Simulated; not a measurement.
# F6CrCs, PBE with spin-orbit coupling: a self-consistent calculation at fixed positions

Program: an electronic-structure code (development build), plane waves with its own PAW datasets. The cell is a known structure type with other elements put in, at an estimated volume. It was generated, and needn't be a real material. It carries a charge of -1 e.

## Input

Lengths are in Å, energies in eV and positions fractional. Keys for the starting density, mixing and convergence are left out.

```yaml
crystal:
  lattice:
    - [5.528712, 0.0, 0.0]
    - [-2.764356, 4.788007, 0.0]
    - [0.0, -3.192001, 5.126565]
  atoms:
    - { symbol: F, position: [0.2385, 0.857, 0.7855] }
    - { symbol: F, position: [0.9285, 0.167, 0.7855] }
    - { symbol: F, position: [0.6185, 0.547, 0.7855] }
    - { symbol: F, position: [0.7615, 0.143, 0.2145] }
    - { symbol: F, position: [0.0715, 0.833, 0.2145] }
    - { symbol: F, position: [0.3815, 0.453, 0.2145] }
    - { symbol: Cr, position: [0.0, 0.0, 0.0], spin: 3, spin_axis: [1.0, 0.0, 0.0] }
    - { symbol: Cs, position: [0.5, 0.0, 0.5] }
kpoints:
  mp_grid: { grid: [4, 5, 4], shift: [0.0, 0.5, 0.5] }
magnetization:
  noncollinear: true
  spin_orbit: true
scf:
  occupations: { method: fermi_dirac }
hamiltonian:
  pseudopotentials: { kind: paw_fr }
  xc: pbe
total_charge: -1
basis:
  ecutwfc: 420
```

## Result

- Free energy: -13899.7801 eV per cell, -1737.4725 eV per atom (its zero depends on the PAW datasets)
- Energy extrapolated to zero smearing: -13899.6975 eV per cell
- Valence electrons: 66
- k-points at the start of the run: 40
- Spin: spinor wavefunctions
- Total spin moment of the cell: about (1.7, 0.0, -1.2) μB

Electrons near each atom are the smooth valence density's integral over a sphere (radii in Å: F 0.96, Cr 1.40, Cs 1.40). The spheres may overlap, only waves up to 11 Å⁻¹ are summed, and the values aren't ionic charges. The spin moments are the program's own, under a smooth weight round each atom that overlaps its neighbours', so an atom can show some of a neighbour's spin and they needn't add up to the total.

| Atom | Electrons | Spin moment (x, y, z), μB |
|---|---|---|
| F 1 | 6.67 | 0.03, 0.00, -0.02 |
| F 2 | 6.67 | 0.03, 0.00, -0.02 |
| F 3 | 6.67 | 0.03, 0.00, -0.02 |
| F 4 | 6.67 | 0.03, 0.00, -0.02 |
| F 5 | 6.67 | 0.03, 0.00, -0.02 |
| F 6 | 6.67 | 0.03, 0.00, -0.02 |
| Cr 7 | 13.32 | 1.79, 0.01, -1.23 |
| Cs 8 | 6.91 | -0.06, 0.00, 0.04 |

Long-wave Fourier components of the smooth valence density, as the integral over the cell of the density times exp(-iG·r), in electrons:

| h k l | d, Å | Re | Im |
|---|---|---|---|
| 0 0 1 | 5.127 | 14.3 | 0.00 |
| 1 0 0 | 4.572 | 8.71 | 0.00 |
| 1 -1 0 | 4.572 | 8.71 | 0.00 |
| 0 1 -1 | 4.572 | 8.71 | 0.00 |
| 0 1 0 | 4.064 | 17.5 | 0.00 |
| 1 0 -1 | 4.064 | 17.5 | 0.00 |
| 1 -1 1 | 4.064 | 17.5 | 0.00 |
| 1 0 1 | 2.998 | 11.5 | 0.00 |
| 1 -1 -1 | 2.998 | 11.5 | 0.00 |
| 0 1 -2 | 2.998 | 11.5 | 0.00 |
| 1 1 -1 | 2.764 | -4.12 | 0.00 |
| 1 -2 1 | 2.764 | -4.12 | 0.00 |
| 2 -1 0 | 2.764 | -4.12 | 0.00 |
| 0 1 1 | 2.588 | 4.46 | 0.00 |

This state isn't known to be the ground state.
